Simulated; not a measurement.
# Mn8I16, r2SCAN +U: a self-consistent calculation at fixed positions

Program: an electronic-structure code (development build), plane waves with its own PAW datasets. The cell is strained, with displaced atoms. It was generated, and needn't be a real material.

## Input

Lengths are in Å, energies in eV and positions fractional. Keys for the starting density, mixing and convergence are left out.

```yaml
crystal:
  lattice:
    - [8.560208, -0.021838, 0.11436]
    - [-4.299016, 7.34978, -0.007949]
    - [0.187485, 0.093197, 13.67588]
  atoms:
    - { symbol: Mn, position: [0.985074, 0.993053, 0.989871], spin: 4.5 }
    - { symbol: Mn, position: [0.973338, 0.467702, 0.004255], spin: 4.5 }
    - { symbol: Mn, position: [0.512585, 0.033799, 0.001228], spin: 4.5 }
    - { symbol: Mn, position: [0.492454, 0.002071, 0.504864], spin: 4.5 }
    - { symbol: Mn, position: [0.480368, 0.490113, 0.017234], spin: 4.5 }
    - { symbol: Mn, position: [0.490808, 0.496402, 0.51632], spin: 4.5 }
    - { symbol: Mn, position: [0.03461, 0.995184, 0.488469], spin: 4.5 }
    - { symbol: Mn, position: [0.976233, 0.486655, 0.51366], spin: 4.5 }
    - { symbol: I, position: [0.182143, 0.362691, 0.124603], spin: 0.0 }
    - { symbol: I, position: [0.186149, 0.831717, 0.124774], spin: 0.0 }
    - { symbol: I, position: [0.653698, 0.333312, 0.125232], spin: 0.0 }
    - { symbol: I, position: [0.693797, 0.347722, 0.625389], spin: 0.0 }
    - { symbol: I, position: [0.662699, 0.823493, 0.125715], spin: 0.0 }
    - { symbol: I, position: [0.669313, 0.831178, 0.630111], spin: 0.0 }
    - { symbol: I, position: [0.151575, 0.346896, 0.624815], spin: 0.0 }
    - { symbol: I, position: [0.17869, 0.853146, 0.626768], spin: 0.0 }
    - { symbol: I, position: [0.81691, 0.162146, 0.379466], spin: 0.0 }
    - { symbol: I, position: [0.820558, 0.651833, 0.366469], spin: 0.0 }
    - { symbol: I, position: [0.357178, 0.163785, 0.365069], spin: 0.0 }
    - { symbol: I, position: [0.327593, 0.145134, 0.884626], spin: 0.0 }
    - { symbol: I, position: [0.343616, 0.686165, 0.383657], spin: 0.0 }
    - { symbol: I, position: [0.289043, 0.650282, 0.884566], spin: 0.0 }
    - { symbol: I, position: [0.800339, 0.171682, 0.873822], spin: 0.0 }
    - { symbol: I, position: [0.802733, 0.660887, 0.871518], spin: 0.0 }
kpoints:
  mp_grid: { grid: [3, 3, 2], shift: [0.0, 0.5, 0.5] }
magnetization:
  spin_polarized: true
scf:
  occupations: { method: gaussian, width: 0.1619 }
hamiltonian:
  pseudopotentials: { kind: paw }
  xc: r2scan
  hubbard:
    projectors: all-electron-ortho-atomic
    sites: [{ species: Mn, l: d, u_eff: 6.24 }]
basis:
  ecutwfc: 500
```

## Result

- Free energy: -151692.5257 eV per cell, -6320.5219 eV per atom (its zero depends on the PAW datasets)
- Energy extrapolated to zero smearing: -151692.5257 eV per cell
- Valence electrons: 392
- k-points at the start of the run: 9
- Spin: collinear

Electrons near each atom are the smooth valence density's integral over a sphere (radii in Å: Mn 1.40, I 1.40). The spheres may overlap, only waves up to 11 Å⁻¹ are summed, and the values aren't ionic charges. The spin moments are the program's own, from other spheres that don't overlap.

| Atom | Electrons | Spin moment, μB |
|---|---|---|
| Mn 1 | 13.50 | 4.78 |
| Mn 2 | 13.64 | 4.72 |
| Mn 3 | 13.72 | 4.65 |
| Mn 4 | 13.64 | 4.71 |
| Mn 5 | 13.67 | 4.61 |
| Mn 6 | 13.51 | 4.77 |
| Mn 7 | 13.50 | 4.77 |
| Mn 8 | 13.69 | 4.57 |
| I 9 | 15.18 | 0.00 |
| I 10 | 15.13 | 0.01 |
| I 11 | 15.17 | 0.01 |
| I 12 | 15.20 | 0.00 |
| I 13 | 15.13 | 0.00 |
| I 14 | 15.11 | 0.00 |
| I 15 | 15.14 | 0.00 |
| I 16 | 15.14 | 0.00 |
| I 17 | 15.13 | 0.00 |
| I 18 | 15.10 | 0.00 |
| I 19 | 15.12 | 0.00 |
| I 20 | 15.16 | 0.00 |
| I 21 | 15.13 | 0.00 |
| I 22 | 15.14 | 0.01 |
| I 23 | 15.17 | 0.00 |
| I 24 | 15.11 | 0.00 |

Long-wave Fourier components of the smooth valence density, as its integral over the cell times exp(-iG·r), in electrons:

| h k l | d, Å | Re | Im |
|---|---|---|---|
| 0 0 1 | 13.671 | 2.03 | -0.01 |
| 1 -1 0 | 7.410 | -12.9 | -7.60 |
| 1 0 0 | 7.375 | -8.59 | 3.41 |
| 0 1 0 | 7.338 | -3.55 | -3.95 |
| 0 0 2 | 6.836 | 108 | -6.43 |
| 1 0 1 | 6.575 | -5.27 | 8.22 |
| 1 -1 1 | 6.561 | 0.09 | -0.78 |
| 0 1 1 | 6.503 | -1.81 | -4.00 |
| 1 -1 -1 | 6.470 | 3.68 | 4.97 |
| 0 1 -1 | 6.429 | -3.16 | -3.92 |
| 1 0 -1 | 6.411 | 0.50 | -8.96 |
| 1 0 2 | 5.091 | -5.84 | -1.99 |
| 1 -1 2 | 5.066 | 2.52 | -2.30 |
| 0 1 2 | 5.036 | 1.40 | 7.72 |

This state isn't known to be the ground state.
